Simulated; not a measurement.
# MnPtSb, a composed functional +U: a self-consistent calculation at fixed positions

Program: an electronic-structure code (development build), plane waves with its own PAW datasets. The cell matches entry 1537973 of the Crystallography Open Database, at 0.987 times its volume per atom.

## Input

Lengths are in Å, energies in eV and positions fractional. Keys for the starting density, mixing and convergence are left out.

```yaml
crystal:
  lattice:
    - [0.0, 3.0912694, 3.0912694]
    - [3.0912694, 0.0, 3.0912694]
    - [3.0912694, 3.0912694, 0.0]
  atoms:
    - { symbol: Mn, position: [0.25, 0.25, 0.25] }
    - { symbol: Pt, position: [0.5, 0.5, 0.5] }
    - { symbol: Sb, position: [0.0, 0.0, 0.0] }
kpoints:
  mp_grid: { grid: [5, 5, 5], shift: [0.0, 0.0, 0.0] }
magnetization:
  spin_polarized: false
scf:
  occupations: { method: fermi_dirac }
  lower_state_search: "off"
hamiltonian:
  pseudopotentials: { kind: paw }
  xc: { exchange: pbe, correlation: pbe }
  hubbard:
    projectors: all-electron-ortho-atomic
    sites: [{ species: Mn, l: d, u_eff: 4.55 }]
basis:
  ecutwfc: 420
```

## Result

- Free energy: -22901.2842 eV per cell, -7633.7614 eV per atom (its zero depends on the PAW datasets)
- Energy extrapolated to zero smearing: -22901.2386 eV per cell
- Valence electrons: 48
- k-points at the start of the run: 10
- Spin: not polarised

Electrons near each atom are the smooth valence density's integral over a sphere (radii in Å: Mn 1.40, Pt 1.40, Sb 1.40). The spheres may overlap, only waves up to 11 Å⁻¹ are summed, and the values aren't ionic charges.

| Atom | Electrons |
|---|---|
| Mn 1 | 14.58 |
| Pt 2 | 16.87 |
| Sb 3 | 13.15 |

Eigenvalues of the Hubbard occupation matrices (for one spin):

- Mn 1 3d: 0.35 0.35 0.35 0.96 0.96

Long-wave Fourier components of the smooth valence density, as its integral over the cell times exp(-iG·r), in electrons:

| h k l | d, Å | Re | Im |
|---|---|---|---|
| 0 0 1 | 3.570 | -2.40 | -11.4 |
| 0 1 0 | 3.570 | -2.40 | -11.4 |
| 1 0 0 | 3.570 | -2.40 | -11.4 |
| 1 1 1 | 3.570 | -2.40 | 11.4 |
| 0 1 1 | 3.091 | 9.59 | 0.00 |
| 1 0 1 | 3.091 | 9.59 | 0.00 |
| 1 1 0 | 3.091 | 9.59 | 0.00 |
| 0 1 -1 | 2.186 | 22.0 | 0.00 |
| 1 0 -1 | 2.186 | 22.0 | 0.00 |
| 1 1 2 | 2.186 | 22.0 | 0.00 |
| 1 2 1 | 2.186 | 22.0 | 0.00 |
| 1 -1 0 | 2.186 | 22.0 | 0.00 |
| 2 1 1 | 2.186 | 22.0 | 0.00 |
| 0 1 2 | 1.864 | -0.24 | 6.90 |

A later search on this cell and these settings reached a lower state, so the state above isn't the ground state.
